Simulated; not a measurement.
# Ge2Ce2Cu2, PBE: a self-consistent calculation at fixed positions

Program: an electronic-structure code (development build), plane waves with its own PAW datasets. The cell matches entry 7221499 of the Crystallography Open Database, at 1.009 times its volume per atom.

## Input

Lengths are in Å, energies in eV and positions fractional. Keys for the starting density, mixing and convergence are left out.

```yaml
crystal:
  lattice:
    - [4.30353034, 0.0, 0.0]
    - [-2.15176517, 3.72696498, 0.0]
    - [0.0, 0.0, 7.9121535]
  atoms:
    - { symbol: Ge, position: [0.3333, 0.6667, 0.25] }
    - { symbol: Ge, position: [0.6666, 0.3333, 0.75] }
    - { symbol: Ce, position: [0.0, 0.0, 0.0] }
    - { symbol: Ce, position: [0.0, 0.0, 0.5] }
    - { symbol: Cu, position: [0.3333, 0.6667, 0.75] }
    - { symbol: Cu, position: [0.6666, 0.3333, 0.25] }
kpoints:
  mp_grid: { grid: [5, 5, 3], shift: [0.0, 0.0, 0.0] }
magnetization:
  spin_polarized: true
scf:
  occupations: { method: fermi_dirac }
hamiltonian:
  pseudopotentials: { kind: paw }
  xc: pbe
basis:
  ecutwfc: 420
```

## Result

- Free energy: -34995.1807 eV per cell, -5832.5301 eV per atom (its zero depends on the PAW datasets)
- Energy extrapolated to zero smearing: -34994.9731 eV per cell
- Valence electrons: 90
- k-points at the start of the run: 18
- Spin: collinear
- Total spin moment of the cell: about 1.7 μB

Electrons near each atom are the smooth valence density's integral over a sphere (radii in Å: Ge 1.40, Ce 1.40, Cu 1.40). The spheres may overlap, only waves up to 11 Å⁻¹ are summed, and the values aren't ionic charges. The spin moments are the program's own, from other spheres that don't overlap.

| Atom | Electrons | Spin moment, μB |
|---|---|---|
| Ge 1 | 13.13 | -0.02 |
| Ge 2 | 13.13 | -0.02 |
| Ce 3 | 9.39 | 0.73 |
| Ce 4 | 9.39 | 0.73 |
| Cu 5 | 18.64 | 0.00 |
| Cu 6 | 18.64 | 0.00 |

Long-wave Fourier components of the smooth valence density, as its integral over the cell times exp(-iG·r), in electrons:

| h k l | d, Å | Re | Im |
|---|---|---|---|
| 0 0 2 | 3.956 | -41.2 | 0.00 |
| 1 0 0 | 3.727 | -14.3 | -0.01 |
| 1 -1 0 | 3.727 | -14.3 | -0.01 |
| 0 1 0 | 3.727 | -14.3 | 0.00 |
| 1 0 1 | 3.372 | 8.53 | 0.00 |
| 1 0 -1 | 3.372 | -8.53 | 0.00 |
| 1 -1 1 | 3.372 | -8.53 | 0.00 |
| 1 -1 -1 | 3.372 | 8.53 | 0.00 |
| 0 1 1 | 3.372 | -8.54 | 0.00 |
| 0 1 -1 | 3.372 | 8.54 | 0.00 |
| 1 0 2 | 2.713 | 30.4 | 0.01 |
| 1 0 -2 | 2.713 | 30.4 | 0.01 |
| 1 -1 2 | 2.713 | 30.4 | 0.01 |
| 1 -1 -2 | 2.713 | 30.4 | 0.01 |

This state isn't known to be the ground state. An open f shell has many self-consistent states, and a run often ends in a higher one.
